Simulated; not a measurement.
# CH3F, PBE0: a self-consistent calculation at fixed positions

Program: an electronic-structure code (development build), plane waves with its own PAW datasets. The system is an isolated atom, molecule or cluster in a periodic box.

## Input

Lengths are in Å, energies in eV and positions fractional. Keys for the starting density, mixing and convergence are left out.

```yaml
crystal:
  lattice:
    - [10.634918, 0.0, 0.0]
    - [0.0, 10.887967, 0.0]
    - [0.0, 0.0, 11.07681]
  atoms:
    - { symbol: C, position: [0.503238832, 0.492599223, 0.477082324] }
    - { symbol: H, position: [0.458135467, 0.577893422, 0.469604615] }
    - { symbol: F, position: [0.557100143, 0.481328863, 0.585089714] }
    - { symbol: H, position: [0.432150255, 0.422106578, 0.481844571] }
    - { symbol: H, position: [0.567849745, 0.475024115, 0.414910286] }
kpoints:
  mp_grid: { grid: [1, 1, 1], shift: [0, 0, 0] }
magnetization:
  spin_polarized: false
scf:
  occupations: { method: fermi_dirac }
hamiltonian:
  pseudopotentials: { kind: paw }
  xc: pbe0
basis:
  ecutwfc: 420
```

## Result

- Free energy: -1106.7005 eV per cell, -221.3401 eV per atom (its zero depends on the PAW datasets)
- Valence electrons: 14
- k-points at the start of the run: 1
- Spin: not polarised

Electrons near each atom are the smooth valence density's integral over a sphere (radii in Å: C 1.06, H 0.66, F 0.96). The spheres may overlap, only waves up to 11 Å⁻¹ are summed, and the values aren't ionic charges.

| Atom | Electrons |
|---|---|
| C 1 | 5.19 |
| H 2 | 0.94 |
| F 3 | 6.91 |
| H 4 | 0.91 |
| H 5 | 1.03 |

Long-wave Fourier components of the smooth valence density, as its integral over the cell times exp(-iG·r), in electrons:

| h k l | d, Å | Re | Im |
|---|---|---|---|
| 0 0 1 | 11.077 | -12.4 | 2.30 |
| 0 1 0 | 10.888 | -13.3 | -1.15 |
| 1 0 0 | 10.635 | -12.9 | 2.31 |
| 0 1 1 | 7.765 | 12.1 | -1.29 |
| 0 1 -1 | 7.765 | 11.4 | 3.27 |
| 1 0 1 | 7.671 | 10.3 | -3.96 |
| 1 0 -1 | 7.671 | 12.6 | 0.22 |
| 1 1 0 | 7.608 | 12.6 | -1.27 |
| 1 -1 0 | 7.608 | 12.0 | -3.33 |
| 1 1 1 | 6.271 | -10.3 | 3.17 |
| 1 1 -1 | 6.271 | -11.9 | -1.20 |
| 1 -1 1 | 6.271 | -9.26 | 4.71 |
| 1 -1 -1 | 6.271 | -12.1 | 0.81 |
| 0 0 2 | 5.538 | 8.35 | -3.56 |

This state isn't known to be the ground state.
